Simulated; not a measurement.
# Hf3CaC4, PBE: a self-consistent calculation at fixed positions

Program: an electronic-structure code (development build), plane waves with its own PAW datasets. The cell is a known structure type with other elements put in, then strained and with its atoms displaced. It was generated, and needn't be a real material.

## Input

Lengths are in Å, energies in eV and positions fractional. Keys for the starting density, mixing and convergence are left out.

```yaml
crystal:
  lattice:
    - [0.028665, 4.584034, -0.017137]
    - [3.524618, 0.022191, 0.020225]
    - [1.740824, 2.326606, -6.238816]
  atoms:
    - { symbol: Hf, position: [0.982258, 0.497229, 0.986321] }
    - { symbol: Hf, position: [0.699859, 0.692916, 0.620249] }
    - { symbol: Hf, position: [0.304365, 0.329293, 0.385473] }
    - { symbol: Ca, position: [0.479759, 0.926906, 0.016016] }
    - { symbol: C, position: [0.018002, 0.864377, 0.251902] }
    - { symbol: C, position: [0.729163, 0.860242, 0.260804] }
    - { symbol: C, position: [0.950218, 0.113494, 0.73529] }
    - { symbol: C, position: [0.312421, 0.12582, 0.743483] }
kpoints:
  mp_grid: { grid: [4, 5, 3], shift: [0.0, 0.0, 0.0] }
magnetization:
  spin_polarized: false
scf:
  occupations: { method: fermi_dirac }
  lower_state_search: "off"
hamiltonian:
  pseudopotentials: { kind: paw }
  xc: pbe
basis:
  ecutwfc: 420
```

## Result

- Free energy: -49982.9890 eV per cell, -6247.8736 eV per atom (its zero depends on the PAW datasets)
- Energy extrapolated to zero smearing: -49982.9431 eV per cell
- Valence electrons: 104
- k-points at the start of the run: 31
- Spin: not polarised

Electrons near each atom are the smooth valence density's integral over a sphere (radii in Å: Hf 1.40, Ca 1.40, C 1.06). The spheres may overlap, only waves up to 11 Å⁻¹ are summed, and the values aren't ionic charges.

| Atom | Electrons |
|---|---|
| Hf 1 | 24.14 |
| Hf 2 | 24.18 |
| Hf 3 | 24.08 |
| Ca 4 | 9.50 |
| C 5 | 4.41 |
| C 6 | 4.38 |
| C 7 | 3.92 |
| C 8 | 3.87 |

Long-wave Fourier components of the smooth valence density, as its integral over the cell times exp(-iG·r), in electrons:

| h k l | d, Å | Re | Im |
|---|---|---|---|
| 0 0 1 | 6.240 | -3.46 | 1.80 |
| 1 0 1 | 4.313 | 0.76 | 3.33 |
| 1 0 0 | 4.292 | 4.30 | 2.38 |
| 0 1 0 | 3.402 | -21.3 | 4.00 |
| 0 1 1 | 3.381 | -16.7 | 1.75 |
| 0 0 2 | 3.120 | 17.0 | 1.43 |
| 1 0 2 | 3.092 | 39.6 | 2.80 |
| 1 0 -1 | 3.069 | 39.0 | -0.13 |
| 1 1 1 | 2.811 | 16.3 | -9.18 |
| 1 -1 0 | 2.777 | 15.9 | 1.65 |
| 0 1 -1 | 2.704 | 11.5 | 2.04 |
| 0 1 2 | 2.674 | 10.5 | -5.27 |
| 1 1 0 | 2.567 | -42.2 | -1.92 |
| 1 1 2 | 2.559 | -42.6 | -4.95 |

This state isn't known to be the ground state.
